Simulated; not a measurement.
# HgAuY, PBE: a self-consistent calculation at fixed positions

Program: an electronic-structure code (development build), plane waves with its own PAW datasets. The cell is a known structure type with other elements put in, then strained and with its atoms displaced. It was generated, and needn't be a real material.

## Input

Lengths are in Å, energies in eV and positions fractional. Keys for the starting density, mixing and convergence are left out.

```yaml
crystal:
  lattice:
    - [-0.008262, 3.322193, 3.313493]
    - [3.38248, 0.029792, 3.275439]
    - [3.477081, 3.378741, -0.064809]
  atoms:
    - { symbol: Hg, position: [0.984503, 0.018607, 0.005996] }
    - { symbol: Au, position: [0.211989, 0.281366, 0.237723] }
    - { symbol: "Y", position: [0.473254, 0.541188, 0.505792] }
kpoints:
  mp_grid: { grid: [5, 5, 5], shift: [0.5, 0.0, 0.5] }
magnetization:
  spin_polarized: false
scf:
  occupations: { method: fermi_dirac }
  lower_state_search: "off"
hamiltonian:
  pseudopotentials: { kind: paw }
  xc: pbe
basis:
  ecutwfc: 420
```

## Result

- Free energy: -30813.0160 eV per cell, -10271.0053 eV per atom (its zero depends on the PAW datasets)
- Energy extrapolated to zero smearing: -30812.9589 eV per cell
- Valence electrons: 50
- k-points at the start of the run: 63
- Spin: not polarised

Electrons near each atom are the smooth valence density's integral over a sphere (radii in Å: Hg 1.40, Au 1.40, Y 1.40). The spheres may overlap, only waves up to 11 Å⁻¹ are summed, and the values aren't ionic charges.

| Atom | Electrons |
|---|---|
| Hg 1 | 18.65 |
| Au 2 | 17.98 |
| Y 3 | 8.82 |

Long-wave Fourier components of the smooth valence density, as its integral over the cell times exp(-iG·r), in electrons:

| h k l | d, Å | Re | Im |
|---|---|---|---|
| 0 0 1 | 3.967 | 9.38 | -14.5 |
| 1 0 0 | 3.880 | 11.6 | -13.4 |
| 1 1 1 | 3.867 | 6.55 | 14.0 |
| 0 1 0 | 3.823 | 5.59 | -13.7 |
| 0 1 1 | 3.432 | 6.43 | -2.30 |
| 1 0 1 | 3.335 | 7.13 | -2.38 |
| 1 1 0 | 3.326 | 6.55 | -1.33 |
| 1 0 -1 | 2.425 | 23.0 | 3.66 |
| 1 1 2 | 2.422 | 23.0 | 0.20 |
| 0 1 -1 | 2.364 | 22.1 | -4.03 |
| 1 -1 0 | 2.362 | 21.2 | 7.43 |
| 1 2 1 | 2.353 | 22.0 | -3.81 |
| 2 1 1 | 2.346 | 21.8 | 3.66 |
| 0 1 2 | 2.092 | 5.48 | 6.92 |

This state isn't known to be the ground state.
